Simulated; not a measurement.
# F3BeCa, r2SCAN: a self-consistent calculation at fixed positions

Program: an electronic-structure code (development build), plane waves with its own PAW datasets. The cell is a known structure type with other elements put in, at an estimated volume. It was generated, and needn't be a real material.

## Input

Lengths are in Å, energies in eV and positions fractional. Keys for the starting density, mixing and convergence are left out.

```yaml
crystal:
  lattice:
    - [3.887518, 0.0, 0.0]
    - [0.0, 3.887518, 0.0]
    - [0.0, 0.0, 3.887518]
  atoms:
    - { symbol: F, position: [0.0, 0.5, 0.5] }
    - { symbol: F, position: [0.5, 0.0, 0.5] }
    - { symbol: F, position: [0.5, 0.5, 0.0] }
    - { symbol: Be, position: [0.0, 0.0, 0.0] }
    - { symbol: Ca, position: [0.5, 0.5, 0.5] }
kpoints:
  mp_grid: { grid: [5, 5, 5], shift: [0.5, 0.5, 0.5] }
magnetization:
  spin_polarized: false
scf:
  occupations: { method: methfessel_paxton, width: 0.0261 }
  lower_state_search: "off"
hamiltonian:
  pseudopotentials: { kind: paw }
  xc: r2scan
basis:
  ecutwfc: 500
```

## Result

- Free energy: -4344.3369 eV per cell, -868.8674 eV per atom (its zero depends on the PAW datasets)
- Energy extrapolated to zero smearing: -4344.3369 eV per cell
- Valence electrons: 33
- k-points at the start of the run: 10
- Spin: not polarised

Electrons near each atom are the smooth valence density's integral over a sphere (radii in Å: F 0.96, Be 1.31, Ca 1.40). The spheres may overlap, only waves up to 11 Å⁻¹ are summed, and the values aren't ionic charges.

| Atom | Electrons |
|---|---|
| F 1 | 6.83 |
| F 2 | 6.83 |
| F 3 | 6.83 |
| Be 4 | 0.85 |
| Ca 5 | 10.14 |

Long-wave Fourier components of the smooth valence density, as its integral over the cell times exp(-iG·r), in electrons:

| h k l | d, Å | Re | Im |
|---|---|---|---|
| 0 0 1 | 3.888 | -12.4 | 0.00 |
| 0 1 0 | 3.888 | -12.4 | 0.00 |
| 1 0 0 | 3.888 | -12.4 | 0.00 |
| 0 1 1 | 2.749 | 0.26 | 0.00 |
| 0 1 -1 | 2.749 | 0.26 | 0.00 |
| 1 0 1 | 2.749 | 0.26 | 0.00 |
| 1 0 -1 | 2.749 | 0.26 | 0.00 |
| 1 1 0 | 2.749 | 0.26 | 0.00 |
| 1 -1 0 | 2.749 | 0.26 | 0.00 |
| 1 1 1 | 2.244 | 9.33 | 0.00 |
| 1 1 -1 | 2.244 | 9.33 | 0.00 |
| 1 -1 1 | 2.244 | 9.33 | 0.00 |
| 1 -1 -1 | 2.244 | 9.33 | 0.00 |
| 0 0 2 | 1.944 | 15.2 | 0.00 |

This state isn't known to be the ground state.
